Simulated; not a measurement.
# Pd2Lu6, PBE: a self-consistent calculation at fixed positions

Program: an electronic-structure code (development build), plane waves with its own PAW datasets. The cell is a known structure type with other elements put in, at an estimated volume. It was generated, and needn't be a real material.

## Input

Lengths are in Å, energies in eV and positions fractional. Keys for the starting density, mixing and convergence are left out.

```yaml
crystal:
  lattice:
    - [5.646617, 0.0, 0.0]
    - [0.0, 5.646617, 0.0]
    - [0.0, 0.0, 5.646617]
  atoms:
    - { symbol: Pd, position: [0.0, 0.0, 0.0] }
    - { symbol: Pd, position: [0.5, 0.5, 0.5] }
    - { symbol: Lu, position: [0.25, 0.0, 0.5] }
    - { symbol: Lu, position: [0.5, 0.75, 0.0] }
    - { symbol: Lu, position: [0.75, 0.0, 0.5] }
    - { symbol: Lu, position: [0.5, 0.25, 0.0] }
    - { symbol: Lu, position: [0.0, 0.5, 0.75] }
    - { symbol: Lu, position: [0.0, 0.5, 0.25] }
kpoints:
  mp_grid: { grid: [3, 3, 3], shift: [0.0, 0.0, 0.0] }
magnetization:
  spin_polarized: false
scf:
  occupations: { method: fermi_dirac }
  lower_state_search: "off"
hamiltonian:
  pseudopotentials: { kind: paw }
  xc: pbe
basis:
  ecutwfc: 420
```

## Result

- Free energy: -102341.4849 eV per cell, -12792.6856 eV per atom (its zero depends on the PAW datasets)
- Energy extrapolated to zero smearing: -102341.2958 eV per cell
- Valence electrons: 186
- k-points at the start of the run: 4
- Spin: not polarised

Electrons near each atom are the smooth valence density's integral over a sphere (radii in Å: Pd 1.40, Lu 1.40). The spheres may overlap, only waves up to 11 Å⁻¹ are summed, and the values aren't ionic charges.

| Atom | Electrons |
|---|---|
| Pd 1 | 17.29 |
| Pd 2 | 17.29 |
| Lu 3 | 23.00 |
| Lu 4 | 23.00 |
| Lu 5 | 23.00 |
| Lu 6 | 23.00 |
| Lu 7 | 23.00 |
| Lu 8 | 23.00 |

Long-wave Fourier components of the smooth valence density, as its integral over the cell times exp(-iG·r), in electrons:

| h k l | d, Å | Re | Im |
|---|---|---|---|
| 0 1 1 | 3.993 | -11.6 | 0.00 |
| 0 1 -1 | 3.993 | -11.6 | 0.00 |
| 1 0 1 | 3.993 | -11.6 | 0.00 |
| 1 0 -1 | 3.993 | -11.6 | 0.00 |
| 1 1 0 | 3.993 | -11.6 | 0.00 |
| 1 -1 0 | 3.993 | -11.6 | 0.00 |
| 0 0 2 | 2.823 | 55.4 | 0.00 |
| 0 2 0 | 2.823 | 55.4 | 0.00 |
| 2 0 0 | 2.823 | 55.4 | 0.00 |
| 0 1 2 | 2.525 | 61.2 | 0.00 |
| 0 1 -2 | 2.525 | 61.2 | 0.00 |
| 0 2 1 | 2.525 | -61.2 | 0.00 |
| 0 2 -1 | 2.525 | -61.2 | 0.00 |
| 1 0 2 | 2.525 | -61.2 | 0.00 |

This state isn't known to be the ground state.
